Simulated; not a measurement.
# InPrAg2, PBE: a self-consistent calculation at fixed positions

Program: an electronic-structure code (development build), plane waves with its own PAW datasets. The cell is strained, with displaced atoms. It was generated, and needn't be a real material.

## Input

Lengths are in Å, energies in eV and positions fractional. Keys for the starting density, mixing and convergence are left out.

```yaml
crystal:
  lattice:
    - [0.040224, 3.218955, 3.436883]
    - [3.398498, -0.014064, 3.491171]
    - [3.47251, 3.347255, -0.088076]
  atoms:
    - { symbol: In, position: [0.009676, 0.973606, 0.00072] }
    - { symbol: Pr, position: [0.466473, 0.50994, 0.501594] }
    - { symbol: Ag, position: [0.261045, 0.273647, 0.246408] }
    - { symbol: Ag, position: [0.757796, 0.75293, 0.737764] }
kpoints:
  mp_grid: { grid: [5, 5, 5], shift: [0.5, 0.0, 0.5] }
magnetization:
  spin_polarized: false
scf:
  occupations: { method: fermi_dirac }
  lower_state_search: "off"
hamiltonian:
  pseudopotentials: { kind: paw }
  xc: pbe
basis:
  ecutwfc: 420
```

## Result

- Free energy: -27713.4491 eV per cell, -6928.3623 eV per atom (its zero depends on the PAW datasets)
- Energy extrapolated to zero smearing: -27713.2403 eV per cell
- Valence electrons: 64
- k-points at the start of the run: 63
- Spin: not polarised

Electrons near each atom are the smooth valence density's integral over a sphere (radii in Å: In 1.40, Pr 1.40, Ag 1.40). The spheres may overlap, only waves up to 11 Å⁻¹ are summed, and the values aren't ionic charges.

| Atom | Electrons |
|---|---|
| In 1 | 11.61 |
| Pr 2 | 10.61 |
| Ag 3 | 18.27 |
| Ag 4 | 18.27 |

Long-wave Fourier components of the smooth valence density, as its integral over the cell times exp(-iG·r), in electrons:

| h k l | d, Å | Re | Im |
|---|---|---|---|
| 0 0 1 | 4.040 | 0.70 | 0.00 |
| 0 1 0 | 3.922 | -0.46 | 2.17 |
| 1 1 1 | 3.904 | 4.62 | -0.42 |
| 1 0 0 | 3.838 | 1.47 | -2.12 |
| 1 1 0 | 3.506 | -12.3 | 5.89 |
| 0 1 1 | 3.414 | -12.5 | 1.80 |
| 1 0 1 | 3.287 | -12.5 | 0.99 |
| 1 0 -1 | 2.456 | 31.1 | -1.80 |
| 0 1 -1 | 2.449 | 30.9 | -1.98 |
| 1 2 1 | 2.435 | 30.1 | -1.76 |
| 1 1 2 | 2.409 | 30.3 | 0.16 |
| 2 1 1 | 2.349 | 29.1 | -1.61 |
| 1 -1 0 | 2.329 | 29.0 | 0.14 |
| 1 1 -1 | 2.134 | 1.41 | 0.26 |

This state isn't known to be the ground state.
